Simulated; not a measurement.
# Ni3Se2Pb2, r2SCAN +U: a self-consistent calculation at fixed positions

Program: an electronic-structure code (development build), plane waves with its own PAW datasets. The cell matches entry 8104159 of the Crystallography Open Database, at 1.005 times its volume per atom.

## Input

Lengths are in Å, energies in eV and positions fractional. Keys for the starting density, mixing and convergence are left out.

```yaml
crystal:
  lattice:
    - [2.812892, 4.872067, 0.0]
    - [-2.812892, 4.872067, 0.0]
    - [0.0, -3.248044, 4.769701]
  atoms:
    - { symbol: Ni, position: [0.0, 0.0, 0.5] }
    - { symbol: Ni, position: [0.5, 0.0, 0.5] }
    - { symbol: Ni, position: [0.0, 0.5, 0.5] }
    - { symbol: Se, position: [0.2809, 0.2809, 0.8427] }
    - { symbol: Se, position: [0.7191, 0.7191, 0.1573] }
    - { symbol: Pb, position: [0.5, 0.5, 0.5] }
    - { symbol: Pb, position: [0.0, 0.0, 0.0] }
kpoints:
  mp_grid: { grid: [4, 4, 4], shift: [0.0, 0.0, 0.0] }
magnetization:
  spin_polarized: true
scf:
  occupations: { method: fermi_dirac }
hamiltonian:
  pseudopotentials: { kind: paw }
  xc: r2scan
  hubbard:
    projectors: all-electron-ortho-atomic
    sites:
      - { species: Ni, l: d, u_eff: 1.74 }
      - { species: Se, l: p, u_eff: 0.0 }
    v: [{ species: [Ni, Se], l: [d, p], v: 0.94, r_cut: 2.765 }]
basis:
  ecutwfc: 500
```

## Result

- Free energy: -52333.9016 eV per cell, -7476.2717 eV per atom (its zero depends on the PAW datasets)
- Energy extrapolated to zero smearing: -52333.8622 eV per cell
- Valence electrons: 114
- k-points at the start of the run: 13
- Spin: collinear
- Total spin moment of the cell: about 0.8 μB

Electrons near each atom are the smooth valence density's integral over a sphere (radii in Å: Ni 1.38, Se 1.40, Pb 1.40). The spheres may overlap, only waves up to 11 Å⁻¹ are summed, and the values aren't ionic charges. The spin moments are the program's own, from other spheres that don't overlap.

| Atom | Electrons | Spin moment, μB |
|---|---|---|
| Ni 1 | 17.76 | 0.29 |
| Ni 2 | 17.76 | 0.29 |
| Ni 3 | 17.76 | 0.29 |
| Se 4 | 15.25 | 0.01 |
| Se 5 | 15.25 | 0.01 |
| Pb 6 | 12.00 | -0.02 |
| Pb 7 | 11.92 | 0.01 |

Long-wave Fourier components of the smooth valence density, as its integral over the cell times exp(-iG·r), in electrons:

| h k l | d, Å | Re | Im |
|---|---|---|---|
| 0 0 1 | 4.770 | -33.2 | 0.00 |
| 1 0 0 | 4.612 | 10.7 | 0.00 |
| 0 1 0 | 4.612 | 10.7 | 0.00 |
| 1 1 -1 | 4.612 | 10.7 | 0.00 |
| 1 1 0 | 4.027 | -19.7 | 0.00 |
| 1 0 -1 | 4.027 | -19.7 | 0.00 |
| 0 1 -1 | 4.027 | -19.7 | 0.00 |
| 0 1 1 | 2.884 | 16.0 | 0.00 |
| 1 0 1 | 2.884 | 16.0 | 0.00 |
| 1 1 -2 | 2.884 | 16.0 | 0.00 |
| 2 1 -1 | 2.813 | 21.5 | 0.00 |
| 1 2 -1 | 2.813 | 21.5 | 0.00 |
| 1 -1 0 | 2.813 | 21.5 | 0.00 |
| 1 1 1 | 2.468 | -3.52 | 0.00 |

This state isn't known to be the ground state.
